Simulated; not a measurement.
# Mn2Sb2S4Br2, PBE +U: a self-consistent calculation at fixed positions

Program: an electronic-structure code (development build), plane waves with its own PAW datasets. The cell is a slab in vacuum. It was generated, and needn't be a real material.

## Input

Lengths are in Å, energies in eV and positions fractional. Keys for the starting density, mixing and convergence are left out.

```yaml
crystal:
  lattice:
    - [6.456407, 0.0, 0.0]
    - [-1.20364, -10.112894, 0.0]
    - [0.0, 0.0, 19.83624577]
  atoms:
    - { symbol: Mn, position: [0.899338, 0.615122, 0.54246236] }
    - { symbol: Sb, position: [0.560631, 0.238876, 0.48580542] }
    - { symbol: Sb, position: [0.397024, 0.842655, 0.44282032] }
    - { symbol: S, position: [0.703169, 0.368536, 0.5714915] }
    - { symbol: S, position: [0.056922, 0.841045, 0.51464008] }
    - { symbol: Br, position: [0.71992, 0.58115, 0.4285085] }
    - { symbol: Br, position: [0.198491, 0.482927, 0.50618043] }
    - { symbol: S, position: [0.617297, 0.03819, 0.52718645] }
    - { symbol: S, position: [0.168008, 0.18088, 0.55871272] }
    - { symbol: Mn, position: [0.969224, 0.035969, 0.45847001] }
kpoints:
  mp_grid: { grid: [3, 2, 1], shift: [0.0, 0.0, 0.0] }
magnetization:
  spin_polarized: false
scf:
  occupations: { method: fermi_dirac, width: 0.0882 }
hamiltonian:
  pseudopotentials: { kind: paw }
  xc: pbe
  hubbard:
    projectors: all-electron-ortho-atomic
    sites: [{ species: Mn, l: d, u_eff: 1.24 }]
efield:
  axis: 3
  dipole_correction: true
basis:
  ecutwfc: 420
```

## Result

- Free energy: -29931.7837 eV per cell, -2993.1784 eV per atom (its zero depends on the PAW datasets)
- Energy extrapolated to zero smearing: -29931.5817 eV per cell
- Valence electrons: 98
- k-points at the start of the run: 4
- Spin: not polarised

Electrons near each atom are the smooth valence density's integral over a sphere (radii in Å: Mn 1.40, Sb 1.40, S 1.32, Br 1.40). The spheres may overlap, only waves up to 11 Å⁻¹ are summed, and the values aren't ionic charges.

| Atom | Electrons |
|---|---|
| Mn 1 | 13.94 |
| Sb 2 | 13.19 |
| Sb 3 | 12.78 |
| S 4 | 5.25 |
| S 5 | 5.19 |
| Br 6 | 5.99 |
| Br 7 | 5.93 |
| S 8 | 5.28 |
| S 9 | 4.91 |
| Mn 10 | 13.91 |

Eigenvalues of the Hubbard occupation matrices (for one spin):

- Mn 1 3d: 0.19 0.31 0.64 0.80 0.93
- Mn 10 3d: 0.21 0.26 0.67 0.83 0.94

Long-wave Fourier components of the smooth valence density, as its integral over the cell times exp(-iG·r), in electrons:

| h k l | d, Å | Re | Im |
|---|---|---|---|
| 0 0 1 | 19.836 | -92.6 | -2.82 |
| 0 1 0 | 10.113 | 6.68 | 0.54 |
| 0 0 2 | 9.918 | 78.0 | 5.09 |
| 0 1 1 | 9.010 | -2.32 | -6.53 |
| 0 1 -1 | 9.010 | -11.2 | 6.27 |
| 0 1 2 | 7.081 | -0.29 | 11.1 |
| 0 1 -2 | 7.081 | 13.9 | -13.1 |
| 0 0 3 | 6.612 | -57.8 | -6.46 |
| 1 0 0 | 6.411 | 4.60 | 9.76 |
| 1 0 1 | 6.100 | -6.58 | -4.36 |
| 1 0 -1 | 6.100 | -2.73 | -13.7 |
| 1 -1 0 | 5.730 | -6.44 | -19.7 |
| 0 1 3 | 5.534 | 0.52 | -13.8 |
| 0 1 -3 | 5.534 | -13.5 | 19.3 |

This state isn't known to be the ground state.
